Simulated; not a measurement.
# N2F2Gd2, a composed functional: a self-consistent calculation at fixed positions

Program: an electronic-structure code (development build), plane waves with its own PAW datasets. The cell is a known structure type with other elements put in, then strained and with its atoms displaced. It was generated, and needn't be a real material.

## Input

Lengths are in Å, energies in eV and positions fractional. Keys for the starting density, mixing and convergence are left out.

```yaml
crystal:
  lattice:
    - [3.63297, -0.001476, -0.003869]
    - [-0.001476, 3.645171, 0.002036]
    - [-0.006923, 0.003643, 6.517176]
  atoms:
    - { symbol: "N", position: [0.249196, 0.266934, 0.665277] }
    - { symbol: "N", position: [0.737371, 0.767461, 0.352097] }
    - { symbol: F, position: [0.737137, 0.290915, 0.981715] }
    - { symbol: F, position: [0.31099, 0.704505, 0.973638] }
    - { symbol: Gd, position: [0.187856, 0.236319, 0.218905], spin: 7.0 }
    - { symbol: Gd, position: [0.777396, 0.768257, 0.760457], spin: 7.0 }
kpoints:
  mp_grid: { grid: [3, 3, 2], shift: [0, 0, 0] }
magnetization:
  spin_polarized: true
scf:
  occupations: { method: fermi_dirac }
hamiltonian:
  pseudopotentials: { kind: paw }
  xc: { preset: r2scan0, exx: 0.087 }
basis:
  ecutwfc: 500
```

## Result

The hybrid ran on the mesh above. Its free energy and density were then corrected to a 5×5×3 mesh, by adding the change that an r2SCAN run showed between the two meshes.

- Free energy: -21085.4843 eV per cell, -3514.2474 eV per atom (its zero depends on the PAW datasets)
- Valence electrons: 60
- k-points at the start of the run: 10
- Spin: collinear
- Total spin moment of the cell: about 12.0 μB

Electrons near each atom are the smooth valence density's integral over a sphere (radii in Å: N 1.02, F 0.96, Gd 1.40). The spheres may overlap, only waves up to 11 Å⁻¹ are summed, and the values aren't ionic charges. The spin moments are the program's own, from other spheres that don't overlap.

| Atom | Electrons | Spin moment, μB |
|---|---|---|
| N 1 | 4.54 | -1.17 |
| N 2 | 4.56 | -0.79 |
| F 3 | 6.83 | -0.02 |
| F 4 | 6.83 | -0.03 |
| Gd 5 | 15.54 | 6.87 |
| Gd 6 | 15.66 | 6.87 |

Long-wave Fourier components of the smooth valence density, as its integral over the cell times exp(-iG·r), in electrons:

| h k l | d, Å | Re | Im |
|---|---|---|---|
| 0 0 1 | 6.517 | 11.9 | 2.43 |
| 0 1 0 | 3.645 | -0.79 | 0.03 |
| 1 0 0 | 3.633 | 3.59 | 1.34 |
| 0 0 2 | 3.259 | -13.2 | 0.63 |
| 0 1 1 | 3.183 | -18.5 | -2.56 |
| 0 1 -1 | 3.180 | 12.9 | -1.06 |
| 1 0 -1 | 3.176 | 12.8 | 1.16 |
| 1 0 1 | 3.170 | -15.7 | -3.55 |
| 1 -1 0 | 2.574 | 14.6 | 4.50 |
| 1 1 0 | 2.572 | -12.4 | -2.54 |
| 0 1 2 | 2.431 | -13.9 | -0.42 |
| 1 0 -2 | 2.428 | 2.31 | 1.91 |
| 0 1 -2 | 2.428 | 5.66 | 0.20 |
| 1 0 2 | 2.423 | -15.2 | -1.95 |

This state isn't known to be the ground state.
